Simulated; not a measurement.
# RuCs2Br6, r2SCAN +U with spin-orbit coupling: a self-consistent calculation at fixed positions

Program: an electronic-structure code (development build), plane waves with its own PAW datasets. The cell is a known structure type with other elements put in, at an estimated volume. It was generated, and needn't be a real material.

## Input

Lengths are in Å, energies in eV and positions fractional. Keys for the starting density, mixing and convergence are left out.

```yaml
crystal:
  lattice:
    - [0.0, 5.59957903, 5.59957903]
    - [5.59957903, 0.0, 5.59957903]
    - [5.59957903, 5.59957903, 0.0]
  atoms:
    - { symbol: Ru, position: [0.0, 0.0, 0.0] }
    - { symbol: Cs, position: [0.25, 0.25, 0.25] }
    - { symbol: Cs, position: [0.75, 0.75, 0.75] }
    - { symbol: Br, position: [0.782201658, 0.217798342, 0.217798342] }
    - { symbol: Br, position: [0.217798342, 0.782201658, 0.782201658] }
    - { symbol: Br, position: [0.217798342, 0.782201658, 0.217798342] }
    - { symbol: Br, position: [0.782201658, 0.217798342, 0.782201658] }
    - { symbol: Br, position: [0.217798342, 0.217798342, 0.782201658] }
    - { symbol: Br, position: [0.782201658, 0.782201658, 0.217798342] }
kpoints:
  mp_grid: { grid: [3, 3, 3], shift: [0.0, 0.0, 0.0] }
magnetization:
  noncollinear: true
  spin_orbit: true
scf:
  occupations: { method: fermi_dirac, width: 0.0138 }
hamiltonian:
  pseudopotentials: { kind: paw_fr }
  xc: r2scan
  hubbard:
    projectors: all-electron-ortho-atomic
    sites: [{ species: Ru, l: d, u: 2.02, j: 0.65 }]
basis:
  ecutwfc: 500
```

## Result

- Free energy: -33976.0325 eV per cell, -3775.1147 eV per atom (its zero depends on the PAW datasets)
- Energy extrapolated to zero smearing: -33976.0325 eV per cell
- Valence electrons: 76
- k-points at the start of the run: 4
- Spin: spinor wavefunctions, with every site's spin moment under 0.01 μB

Electrons near each atom are the smooth valence density's integral over a sphere (radii in Å: Ru 1.40, Cs 1.40, Br 1.40). The spheres may overlap, only waves up to 11 Å⁻¹ are summed, and the values aren't ionic charges.

| Atom | Electrons |
|---|---|
| Ru 1 | 15.17 |
| Cs 2 | 6.66 |
| Cs 3 | 6.66 |
| Br 4 | 6.13 |
| Br 5 | 6.13 |
| Br 6 | 6.13 |
| Br 7 | 6.13 |
| Br 8 | 6.13 |
| Br 9 | 6.13 |

Eigenvalues of the Hubbard occupation matrices (spin and orbital together):

- Ru 1 4d: 0.39 0.39 0.52 0.52 0.52 0.52 0.99 0.99 0.99 0.99

Long-wave Fourier components of the smooth valence density, as its integral over the cell times exp(-iG·r), in electrons:

| h k l | d, Å | Re | Im |
|---|---|---|---|
| 0 0 1 | 6.466 | 21.1 | 0.00 |
| 0 1 0 | 6.466 | 21.1 | 0.00 |
| 1 0 0 | 6.466 | 21.1 | 0.00 |
| 1 1 1 | 6.466 | 21.1 | 0.00 |
| 0 1 1 | 5.600 | 12.8 | 0.00 |
| 1 0 1 | 5.600 | 12.8 | 0.00 |
| 1 1 0 | 5.600 | 12.8 | 0.00 |
| 0 1 -1 | 3.959 | 13.6 | 0.00 |
| 1 0 -1 | 3.959 | 13.6 | 0.00 |
| 1 1 2 | 3.959 | 13.6 | 0.00 |
| 1 2 1 | 3.959 | 13.6 | 0.00 |
| 1 -1 0 | 3.959 | 13.6 | 0.00 |
| 2 1 1 | 3.959 | 13.6 | 0.00 |
| 0 1 2 | 3.377 | 9.25 | 0.00 |

A later search on this cell and these settings reached a state 81 meV per atom lower, so the state above isn't the ground state.
